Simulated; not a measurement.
# NaBa2ReO5, B3LYP: a self-consistent calculation at fixed positions

Program: an electronic-structure code (development build), plane waves with its own PAW datasets. The cell is a crystal's, with a point defect. It was generated, and needn't be a real material.

## Input

Lengths are in Å, energies in eV and positions fractional. Keys for the starting density, mixing and convergence are left out.

```yaml
crystal:
  lattice:
    - [0.00546, 4.117671, 4.107768]
    - [4.12049, 0.002905, 4.110323]
    - [4.118385, 4.118122, 0.00501]
  atoms:
    - { symbol: Na, position: [0.499395, 0.485978, 0.521801] }
    - { symbol: Ba, position: [0.250815, 0.232712, 0.266466] }
    - { symbol: Ba, position: [0.768023, 0.738933, 0.748035] }
    - { symbol: Re, position: [0.994841, 0.998058, 0.001028] }
    - { symbol: O, position: [0.768933, 0.236962, 0.223922] }
    - { symbol: O, position: [0.229685, 0.763233, 0.226774] }
    - { symbol: O, position: [0.24551, 0.773208, 0.749786] }
    - { symbol: O, position: [0.787477, 0.198183, 0.788346] }
    - { symbol: O, position: [0.789797, 0.770331, 0.234016] }
kpoints:
  mp_grid: { grid: [2, 2, 2], shift: [0, 0, 0] }
magnetization:
  spin_polarized: false
scf:
  occupations: { method: gaussian, width: 0.0196 }
hamiltonian:
  pseudopotentials: { kind: paw }
  xc: b3lyp
basis:
  ecutwfc: 420
```

## Result

The hybrid ran on the mesh above. Its free energy and density were then corrected to a 4×4×4 mesh, by adding the change that a BLYP run showed between the two meshes.

- Free energy: -27153.8057 eV per cell, -3017.0895 eV per atom (its zero depends on the PAW datasets)
- Valence electrons: 74
- k-points at the start of the run: 8
- Spin: not polarised

Electrons near each atom are the smooth valence density's integral over a sphere (radii in Å: Na 1.40, Ba 1.40, Re 1.40, O 0.95). The spheres may overlap, only waves up to 11 Å⁻¹ are summed, and the values aren't ionic charges.

| Atom | Electrons |
|---|---|
| Na 1 | 8.62 |
| Ba 2 | 7.37 |
| Ba 3 | 7.36 |
| Re 4 | 15.14 |
| O 5 | 5.76 |
| O 6 | 5.76 |
| O 7 | 5.74 |
| O 8 | 5.89 |
| O 9 | 5.83 |

Long-wave Fourier components of the smooth valence density, as its integral over the cell times exp(-iG·r), in electrons:

| h k l | d, Å | Re | Im |
|---|---|---|---|
| 1 1 1 | 4.755 | 7.91 | 5.94 |
| 0 1 0 | 4.750 | 7.85 | 5.18 |
| 0 0 1 | 4.747 | 6.34 | -4.51 |
| 1 0 0 | 4.746 | 8.22 | 5.29 |
| 0 1 1 | 4.117 | 12.4 | -0.70 |
| 1 0 1 | 4.116 | 13.2 | 0.97 |
| 1 1 0 | 4.106 | 23.1 | 2.55 |
| 1 1 2 | 2.912 | 7.96 | -2.74 |
| 1 2 1 | 2.910 | 16.7 | 4.36 |
| 1 -1 0 | 2.910 | 8.27 | -0.34 |
| 2 1 1 | 2.908 | 17.3 | 1.95 |
| 0 1 -1 | 2.906 | 17.0 | 0.99 |
| 1 0 -1 | 2.905 | 16.6 | 3.66 |
| 1 2 2 | 2.484 | 0.09 | 4.53 |

This state isn't known to be the ground state.
